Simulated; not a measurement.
# Hg2Pt2W3, r2SCAN: a self-consistent calculation at fixed positions

Program: an electronic-structure code (development build), plane waves with its own PAW datasets. The cell is a stack of two films. It was generated, and needn't be a real material.

## Input

Lengths are in Å, energies in eV and positions fractional. Keys for the starting density, mixing and convergence are left out.

```yaml
crystal:
  lattice:
    - [2.972238, -0.000907, 0.005171]
    - [-0.481334, 2.817961, -0.011204]
    - [0.027287, -0.056266, 15.522005]
  atoms:
    - { symbol: Hg, position: [0.170728, 0.581447, 0.05666] }
    - { symbol: Hg, position: [0.160554, 0.610898, 0.339802] }
    - { symbol: Pt, position: [0.631001, 0.110487, 0.209324] }
    - { symbol: Pt, position: [0.65465, 0.10038, 0.469795] }
    - { symbol: W, position: [0.603478, 0.451919, 0.634885] }
    - { symbol: W, position: [0.053631, 0.89063, 0.768062] }
    - { symbol: W, position: [0.561956, 0.326308, 0.90027] }
kpoints:
  mp_grid: { grid: [6, 6, 2], shift: [0.0, 0.5, 0.0] }
magnetization:
  spin_polarized: false
scf:
  occupations: { method: fermi_dirac }
  lower_state_search: "off"
hamiltonian:
  pseudopotentials: { kind: paw }
  xc: r2scan
basis:
  ecutwfc: 500
```

## Result

- Free energy: -83917.7347 eV per cell, -11988.2478 eV per atom (its zero depends on the PAW datasets)
- Energy extrapolated to zero smearing: -83917.6619 eV per cell
- Valence electrons: 118
- k-points at the start of the run: 36
- Spin: not polarised

Electrons near each atom are the smooth valence density's integral over a sphere (radii in Å: Hg 1.40, Pt 1.40, W 1.40). The spheres may overlap, only waves up to 11 Å⁻¹ are summed, and the values aren't ionic charges.

| Atom | Electrons |
|---|---|
| Hg 1 | 18.67 |
| Hg 2 | 18.78 |
| Pt 3 | 16.89 |
| Pt 4 | 16.91 |
| W 5 | 12.27 |
| W 6 | 12.45 |
| W 7 | 12.31 |

Long-wave Fourier components of the smooth valence density, as its integral over the cell times exp(-iG·r), in electrons:

| h k l | d, Å | Re | Im |
|---|---|---|---|
| 0 0 1 | 15.522 | -1.41 | -12.0 |
| 0 0 2 | 7.761 | -2.88 | 4.95 |
| 0 0 3 | 5.174 | 3.65 | -7.73 |
| 0 0 4 | 3.880 | 1.13 | -2.08 |
| 0 0 5 | 3.104 | -2.69 | -13.2 |
| 1 0 0 | 2.930 | -6.30 | 0.07 |
| 1 0 1 | 2.880 | -0.58 | -12.7 |
| 1 0 -1 | 2.878 | 10.8 | -11.1 |
| 0 1 0 | 2.818 | -7.55 | -2.85 |
| 0 1 -1 | 2.776 | -10.2 | 1.92 |
| 0 1 1 | 2.769 | -6.82 | 3.26 |
| 1 0 2 | 2.743 | -0.14 | 4.06 |
| 1 0 -2 | 2.739 | -9.76 | -3.90 |
| 0 1 -2 | 2.655 | -6.49 | -6.22 |

This state isn't known to be the ground state.
